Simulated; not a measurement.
# FeSnCu2S4, r2SCAN: a self-consistent calculation at fixed positions

Program: an electronic-structure code (development build), plane waves with its own PAW datasets. The cell is a slab in vacuum. It was generated, and needn't be a real material.

## Input

Lengths are in Å, energies in eV and positions fractional. Keys for the starting density, mixing and convergence are left out.

```yaml
crystal:
  lattice:
    - [5.559247, 0.0, 0.0]
    - [2.78163, 6.141731, 0.0]
    - [0.0, 0.0, 21.17529339]
  atoms:
    - { symbol: Fe, position: [0.862644, 0.171807, 0.50314905] }
    - { symbol: Sn, position: [0.322437, 0.371117, 0.5985888] }
    - { symbol: Cu, position: [0.502614, 0.79257, 0.53975023] }
    - { symbol: Cu, position: [0.252572, 0.528664, 0.43333782] }
    - { symbol: S, position: [0.235007, 0.106371, 0.57809795] }
    - { symbol: S, position: [0.094712, 0.279429, 0.4014112] }
    - { symbol: S, position: [0.834168, 0.884707, 0.46088261] }
    - { symbol: S, position: [0.542057, 0.48394, 0.51574392] }
kpoints:
  mp_grid: { grid: [4, 3, 1], shift: [0.5, 0.0, 0.0] }
magnetization:
  spin_polarized: false
scf:
  occupations: { method: cold, width: 0.0974 }
  lower_state_search: "off"
hamiltonian:
  pseudopotentials: { kind: paw }
  xc: r2scan
efield:
  axis: 3
  dipole_correction: true
  amplitude: 0.219
basis:
  ecutwfc: 500
```

## Result

- Free energy: -27405.4695 eV per cell, -3425.6837 eV per atom (its zero depends on the PAW datasets)
- Energy extrapolated to zero smearing: -27405.4692 eV per cell
- Valence electrons: 92
- k-points at the start of the run: 6
- Spin: not polarised

Electrons near each atom are the smooth valence density's integral over a sphere (radii in Å: Fe 1.40, Sn 1.40, Cu 1.40, S 1.32). The spheres may overlap, only waves up to 11 Å⁻¹ are summed, and the values aren't ionic charges.

| Atom | Electrons |
|---|---|
| Fe 1 | 15.56 |
| Sn 2 | 12.49 |
| Cu 3 | 18.66 |
| Cu 4 | 18.28 |
| S 5 | 5.69 |
| S 6 | 5.02 |
| S 7 | 5.16 |
| S 8 | 5.72 |

Long-wave Fourier components of the smooth valence density, as the integral over the cell of the density times exp(-iG·r), in electrons:

| h k l | d, Å | Re | Im |
|---|---|---|---|
| 0 0 1 | 21.175 | -84.2 | 3.68 |
| 0 0 2 | 10.588 | 63.7 | -5.86 |
| 0 0 3 | 7.058 | -37.7 | 5.97 |
| 0 1 0 | 6.142 | -12.1 | -6.47 |
| 0 1 1 | 5.899 | 11.2 | 8.83 |
| 0 1 -1 | 5.899 | 7.91 | -0.13 |
| 0 1 2 | 5.313 | -4.97 | -8.13 |
| 0 1 -2 | 5.313 | -0.81 | 9.55 |
| 0 0 4 | 5.294 | 14.0 | -4.71 |
| 1 1 0 | 5.065 | 6.13 | 4.38 |
| 1 0 0 | 5.064 | -11.0 | -18.2 |
| 1 1 1 | 4.926 | -1.69 | -5.46 |
| 1 1 -1 | 4.926 | -13.4 | 0.61 |
| 1 0 1 | 4.925 | 10.5 | 4.21 |

This state isn't known to be the ground state. Spin polarisation was switched off, and a magnetic state may lie much lower.
